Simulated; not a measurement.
# Bi2Si2Lu, PBE: a self-consistent calculation at fixed positions

Program: an electronic-structure code (development build), plane waves with its own PAW datasets. The cell is a known structure type with other elements put in, then strained and with its atoms displaced. It was generated, and needn't be a real material.

## Input

Lengths are in Å, energies in eV and positions fractional. Keys for the starting density, mixing and convergence are left out.

```yaml
crystal:
  lattice:
    - [-0.006567, 4.620242, 0.012148]
    - [4.64195, -0.006567, 0.011986]
    - [2.303255, 2.292207, -5.589288]
  atoms:
    - { symbol: Bi, position: [0.733351, 0.248791, 0.506675] }
    - { symbol: Bi, position: [0.279719, 0.76963, 0.50849] }
    - { symbol: Si, position: [0.388662, 0.358775, 0.243579] }
    - { symbol: Si, position: [0.619108, 0.617881, 0.775944] }
    - { symbol: Lu, position: [0.989772, 0.970512, 0.973292] }
kpoints:
  mp_grid: { grid: [4, 4, 3], shift: [0.5, 0.5, 0.0] }
magnetization:
  spin_polarized: false
scf:
  occupations: { method: fermi_dirac }
  lower_state_search: "off"
hamiltonian:
  pseudopotentials: { kind: paw }
  xc: pbe
basis:
  ecutwfc: 420
```

## Result

- Free energy: -40793.9594 eV per cell, -8158.7919 eV per atom (its zero depends on the PAW datasets)
- Energy extrapolated to zero smearing: -40793.8897 eV per cell
- Valence electrons: 63
- k-points at the start of the run: 24
- Spin: not polarised

Electrons near each atom are the smooth valence density's integral over a sphere (radii in Å: Bi 1.40, Si 1.40, Lu 1.40). The spheres may overlap, only waves up to 11 Å⁻¹ are summed, and the values aren't ionic charges.

| Atom | Electrons |
|---|---|
| Bi 1 | 13.02 |
| Bi 2 | 13.04 |
| Si 3 | 3.30 |
| Si 4 | 3.31 |
| Lu 5 | 22.66 |

Long-wave Fourier components of the smooth valence density, as its integral over the cell times exp(-iG·r), in electrons:

| h k l | d, Å | Re | Im |
|---|---|---|---|
| 0 0 1 | 5.601 | -2.15 | 4.80 |
| 0 1 0 | 4.296 | 18.2 | 3.43 |
| 0 1 1 | 4.280 | 13.9 | 7.12 |
| 1 0 0 | 4.279 | 13.7 | 1.50 |
| 1 0 1 | 4.263 | 19.6 | 4.65 |
| 1 -1 0 | 3.279 | 3.25 | -2.73 |
| 1 1 1 | 3.270 | 2.35 | 9.71 |
| 0 1 -1 | 2.917 | 17.2 | 0.45 |
| 1 0 -1 | 2.912 | 19.9 | -1.69 |
| 0 1 2 | 2.902 | 16.6 | 8.11 |
| 1 0 2 | 2.897 | 14.2 | 6.67 |
| 1 1 0 | 2.833 | 30.4 | 2.64 |
| 1 -1 -1 | 2.830 | 30.8 | -3.78 |
| 1 -1 1 | 2.830 | 31.2 | 0.34 |

This state isn't known to be the ground state.
